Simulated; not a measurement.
# As4Th2, r2SCAN: a self-consistent calculation at fixed positions

Program: an electronic-structure code (development build), plane waves with its own PAW datasets. The cell is strained, with displaced atoms. It was generated, and needn't be a real material.

## Input

Lengths are in Å, energies in eV and positions fractional. Keys for the starting density, mixing and convergence are left out.

```yaml
crystal:
  lattice:
    - [4.079638, -0.026214, 0.023239]
    - [-0.026214, 3.945386, -0.039733]
    - [0.048769, -0.083386, 8.498458]
  atoms:
    - { symbol: As, position: [0.004511, 0.007088, 0.993063] }
    - { symbol: As, position: [0.492859, 0.491102, 0.007734] }
    - { symbol: As, position: [0.484266, 0.007719, 0.637636] }
    - { symbol: As, position: [0.019992, 0.495693, 0.357083] }
    - { symbol: Th, position: [0.508283, 0.003385, 0.284334] }
    - { symbol: Th, position: [0.987463, 0.498964, 0.721518] }
kpoints:
  mp_grid: { grid: [5, 5, 2], shift: [0.5, 0.5, 0.0] }
magnetization:
  spin_polarized: false
scf:
  occupations: { method: gaussian, width: 0.072 }
  lower_state_search: "off"
hamiltonian:
  pseudopotentials: { kind: paw }
  xc: r2scan
basis:
  ecutwfc: 500
```

## Result

- Free energy: -45954.3912 eV per cell, -7659.0652 eV per atom (its zero depends on the PAW datasets)
- Energy extrapolated to zero smearing: -45954.3889 eV per cell
- Valence electrons: 84
- k-points at the start of the run: 26
- Spin: not polarised

Electrons near each atom are the smooth valence density's integral over a sphere (radii in Å: As 1.40, Th 1.40). The spheres may overlap, only waves up to 11 Å⁻¹ are summed, and the values aren't ionic charges.

| Atom | Electrons |
|---|---|
| As 1 | 14.07 |
| As 2 | 14.06 |
| As 3 | 14.38 |
| As 4 | 14.39 |
| Th 5 | 8.59 |
| Th 6 | 8.58 |

Long-wave Fourier components of the smooth valence density, as its integral over the cell times exp(-iG·r), in electrons:

| h k l | d, Å | Re | Im |
|---|---|---|---|
| 0 0 1 | 8.497 | 6.18 | -0.30 |
| 0 0 2 | 4.248 | 7.26 | 0.18 |
| 1 0 0 | 4.079 | -0.04 | -2.74 |
| 0 1 0 | 3.945 | 0.00 | -2.24 |
| 1 0 1 | 3.694 | 0.10 | -5.22 |
| 1 0 -1 | 3.661 | 0.94 | 6.64 |
| 0 1 -1 | 3.605 | -0.56 | -8.75 |
| 0 1 1 | 3.551 | -0.37 | 7.78 |
| 1 0 2 | 2.959 | -0.47 | 17.9 |
| 1 0 -2 | 2.926 | -0.97 | -19.3 |
| 0 1 -2 | 2.920 | 0.97 | 14.2 |
| 0 1 2 | 2.863 | 0.54 | -15.6 |
| 1 -1 0 | 2.854 | -6.65 | -0.04 |
| 0 0 3 | 2.832 | 39.8 | 0.52 |

This state isn't known to be the ground state.
